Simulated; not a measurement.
# Ga2BeTe4, r2SCAN: a self-consistent calculation at fixed positions

Program: an electronic-structure code (development build), plane waves with its own PAW datasets. The cell is a known structure type with other elements put in, then strained and with its atoms displaced. It was generated, and needn't be a real material.

## Input

Lengths are in Å, energies in eV and positions fractional. Keys for the starting density, mixing and convergence are left out.

```yaml
crystal:
  lattice:
    - [0.008069, 6.090732, -0.082095]
    - [6.120998, 0.008069, 0.013346]
    - [3.051192, 3.131469, -5.985484]
  atoms:
    - { symbol: Ga, position: [0.488135, 0.519258, 0.973883] }
    - { symbol: Ga, position: [0.729219, 0.242787, 0.482724] }
    - { symbol: Be, position: [0.986694, 0.032705, 0.956235] }
    - { symbol: Te, position: [0.403249, 0.403522, 0.724536] }
    - { symbol: Te, position: [0.621055, 0.110507, 0.248238] }
    - { symbol: Te, position: [0.941569, 0.861045, 0.741955] }
    - { symbol: Te, position: [0.133352, 0.616966, 0.234809] }
kpoints:
  mp_grid: { grid: [4, 4, 3], shift: [0.0, 0.0, 0.5] }
magnetization:
  spin_polarized: false
scf:
  occupations: { method: gaussian, width: 0.0148 }
  lower_state_search: "off"
hamiltonian:
  pseudopotentials: { kind: paw }
  xc: r2scan
basis:
  ecutwfc: 500
```

## Result

- Free energy: -35654.7973 eV per cell, -5093.5425 eV per atom (its zero depends on the PAW datasets)
- Energy extrapolated to zero smearing: -35654.7973 eV per cell
- Valence electrons: 92
- k-points at the start of the run: 26
- Spin: not polarised

Electrons near each atom are the smooth valence density's integral over a sphere (radii in Å: Ga 1.40, Be 1.31, Te 1.40). The spheres may overlap, only waves up to 11 Å⁻¹ are summed, and the values aren't ionic charges.

| Atom | Electrons |
|---|---|
| Ga 1 | 12.04 |
| Ga 2 | 11.98 |
| Be 3 | 1.52 |
| Te 4 | 14.21 |
| Te 5 | 14.16 |
| Te 6 | 14.10 |
| Te 7 | 14.17 |

Long-wave Fourier components of the smooth valence density, as its integral over the cell times exp(-iG·r), in electrons:

| h k l | d, Å | Re | Im |
|---|---|---|---|
| 0 0 1 | 5.949 | -0.20 | 0.80 |
| 1 0 1 | 5.481 | -3.25 | -10.6 |
| 0 1 0 | 5.453 | -11.5 | -7.08 |
| 0 1 1 | 5.433 | -13.6 | 9.55 |
| 1 0 0 | 5.362 | -10.6 | 6.88 |
| 1 1 1 | 4.323 | 1.73 | 6.78 |
| 1 -1 0 | 4.311 | -0.75 | -2.30 |
| 1 -1 1 | 3.529 | 23.0 | 47.1 |
| 1 1 2 | 3.524 | 19.7 | -35.4 |
| 1 1 0 | 3.470 | 25.9 | 42.1 |
| 1 -1 -1 | 3.454 | 9.95 | -40.1 |
| 1 0 2 | 3.366 | -15.1 | 8.37 |
| 0 1 -1 | 3.335 | -5.84 | 14.9 |
| 0 1 2 | 3.322 | -5.14 | -9.96 |

This state isn't known to be the ground state.
